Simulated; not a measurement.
# Al2CdS4, PBE: a self-consistent calculation at fixed positions

Program: an electronic-structure code (development build), plane waves with its own PAW datasets. The cell is a known structure type with other elements put in, at an estimated volume. It was generated, and needn't be a real material.

## Input

Lengths are in Å, energies in eV and positions fractional. Keys for the starting density, mixing and convergence are left out.

```yaml
crystal:
  lattice:
    - [0.0, 5.531101, 0.0]
    - [5.531101, 0.0, 0.0]
    - [2.765551, 2.765551, -5.203576]
  atoms:
    - { symbol: Al, position: [0.75, 0.25, 0.5] }
    - { symbol: Cd, position: [0.0, 0.0, 0.0] }
    - { symbol: S, position: [0.403, 0.413, 0.724] }
    - { symbol: S, position: [0.587, 0.127, 0.276] }
    - { symbol: S, position: [0.873, 0.863, 0.724] }
    - { symbol: S, position: [0.137, 0.597, 0.276] }
    - { symbol: Al, position: [0.5, 0.5, 0.0] }
kpoints:
  mp_grid: { grid: [4, 4, 4], shift: [0.0, 0.0, 0.0] }
magnetization:
  spin_polarized: false
scf:
  occupations: { method: fermi_dirac }
  lower_state_search: "off"
hamiltonian:
  pseudopotentials: { kind: paw }
  xc: pbe
basis:
  ecutwfc: 420
```

## Result

- Free energy: -12944.4809 eV per cell, -1849.2116 eV per atom (its zero depends on the PAW datasets)
- Energy extrapolated to zero smearing: -12944.4809 eV per cell
- Valence electrons: 50
- k-points at the start of the run: 14
- Spin: not polarised

Electrons near each atom are the smooth valence density's integral over a sphere (radii in Å: Al 1.40, Cd 1.40, S 1.32). The spheres may overlap, only waves up to 11 Å⁻¹ are summed, and the values aren't ionic charges.

| Atom | Electrons |
|---|---|
| Al 1 | 2.30 |
| Cd 2 | 18.74 |
| S 3 | 5.40 |
| S 4 | 5.40 |
| S 5 | 5.40 |
| S 6 | 5.40 |
| Al 7 | 2.34 |

Long-wave Fourier components of the smooth valence density, as its integral over the cell times exp(-iG·r), in electrons:

| h k l | d, Å | Re | Im |
|---|---|---|---|
| 0 0 1 | 5.204 | 14.1 | 0.00 |
| 0 1 0 | 4.884 | 13.9 | -1.03 |
| 1 0 0 | 4.884 | 13.9 | 1.03 |
| 0 1 1 | 4.884 | 13.9 | 1.03 |
| 1 0 1 | 4.884 | 13.9 | -1.03 |
| 1 1 1 | 3.911 | 15.6 | 0.00 |
| 1 -1 0 | 3.911 | 15.6 | 0.00 |
| 1 1 0 | 3.126 | 14.8 | 11.1 |
| 1 1 2 | 3.126 | 14.8 | -11.1 |
| 1 -1 1 | 3.126 | 14.8 | 11.1 |
| 1 -1 -1 | 3.126 | 14.8 | -11.1 |
| 0 1 -1 | 2.939 | 14.0 | 0.43 |
| 1 0 -1 | 2.939 | 14.0 | -0.43 |
| 0 1 2 | 2.939 | 14.0 | -0.43 |

This state isn't known to be the ground state.
